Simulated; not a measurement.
# Si4Gd4Co2, PBE: a self-consistent calculation at fixed positions

Program: an electronic-structure code (development build), plane waves with its own PAW datasets. The cell is strained, with displaced atoms. It was generated, and needn't be a real material.

## Input

Lengths are in Å, energies in eV and positions fractional. Keys for the starting density, mixing and convergence are left out.

```yaml
crystal:
  lattice:
    - [-0.014317, 4.270028, -0.00994]
    - [5.294904, -2.153179, -0.047969]
    - [-0.299106, 2.157349, -8.75572]
  atoms:
    - { symbol: Si, position: [0.38591, 0.303876, 0.56372] }
    - { symbol: Si, position: [0.677703, 0.7657, 0.432328] }
    - { symbol: Gd, position: [0.150139, 0.271941, 0.909], spin: 7.0 }
    - { symbol: Gd, position: [0.829319, 0.72692, 0.098751], spin: 7.0 }
    - { symbol: Gd, position: [0.952349, 0.648685, 0.681224], spin: 7.0 }
    - { symbol: Gd, position: [0.016529, 0.331432, 0.354142], spin: 7.0 }
    - { symbol: Co, position: [0.318064, 0.900763, 0.388162], spin: 3.0 }
    - { symbol: Co, position: [0.729342, 0.082053, 0.626332], spin: 3.0 }
    - { symbol: Si, position: [0.528289, 0.868785, 0.856885] }
    - { symbol: Si, position: [0.535624, 0.145435, 0.163623] }
kpoints:
  mp_grid: { grid: [5, 4, 2], shift: [0.5, 0.0, 0.0] }
magnetization:
  spin_polarized: true
scf:
  occupations: { method: fermi_dirac }
hamiltonian:
  pseudopotentials: { kind: paw }
  xc: pbe
basis:
  ecutwfc: 420
```

## Result

- Free energy: -50130.5246 eV per cell, -5013.0525 eV per atom (its zero depends on the PAW datasets)
- Energy extrapolated to zero smearing: -50130.4081 eV per cell
- Valence electrons: 122
- k-points at the start of the run: 22
- Spin: collinear
- Total spin moment of the cell: about 28.7 μB

Electrons near each atom are the smooth valence density's integral over a sphere (radii in Å: Si 1.40, Gd 1.40, Co 1.39). The spheres may overlap, only waves up to 11 Å⁻¹ are summed, and the values aren't ionic charges. The spin moments are the program's own, from other spheres that don't overlap.

| Atom | Electrons | Spin moment, μB |
|---|---|---|
| Si 1 | 3.48 | -0.02 |
| Si 2 | 3.72 | -0.01 |
| Gd 3 | 15.76 | 7.10 |
| Gd 4 | 15.72 | 7.09 |
| Gd 5 | 15.86 | 6.95 |
| Gd 6 | 15.89 | 6.93 |
| Co 7 | 16.94 | -0.16 |
| Co 8 | 16.82 | -0.38 |
| Si 9 | 3.41 | -0.03 |
| Si 10 | 3.35 | -0.03 |

Long-wave Fourier components of the smooth valence density, as its integral over the cell times exp(-iG·r), in electrons:

| h k l | d, Å | Re | Im |
|---|---|---|---|
| 0 0 1 | 8.753 | -16.0 | 2.00 |
| 0 1 0 | 5.287 | 8.72 | 0.36 |
| 0 1 -1 | 4.573 | -16.9 | 1.75 |
| 0 1 1 | 4.479 | -6.23 | -0.07 |
| 0 0 2 | 4.377 | 1.25 | 2.40 |
| 1 -1 1 | 3.881 | 28.3 | -1.50 |
| 1 -1 0 | 3.859 | -10.0 | 5.63 |
| 1 0 0 | 3.857 | 24.2 | 5.69 |
| 1 0 1 | 3.850 | -5.35 | 3.57 |
| 0 1 -2 | 3.410 | -13.8 | -2.40 |
| 0 1 2 | 3.333 | 24.2 | -3.09 |
| 1 -1 2 | 3.302 | -7.19 | -1.59 |
| 1 0 -1 | 3.278 | 13.4 | -3.83 |
| 1 0 2 | 3.265 | 38.1 | -4.63 |

This state isn't known to be the ground state.
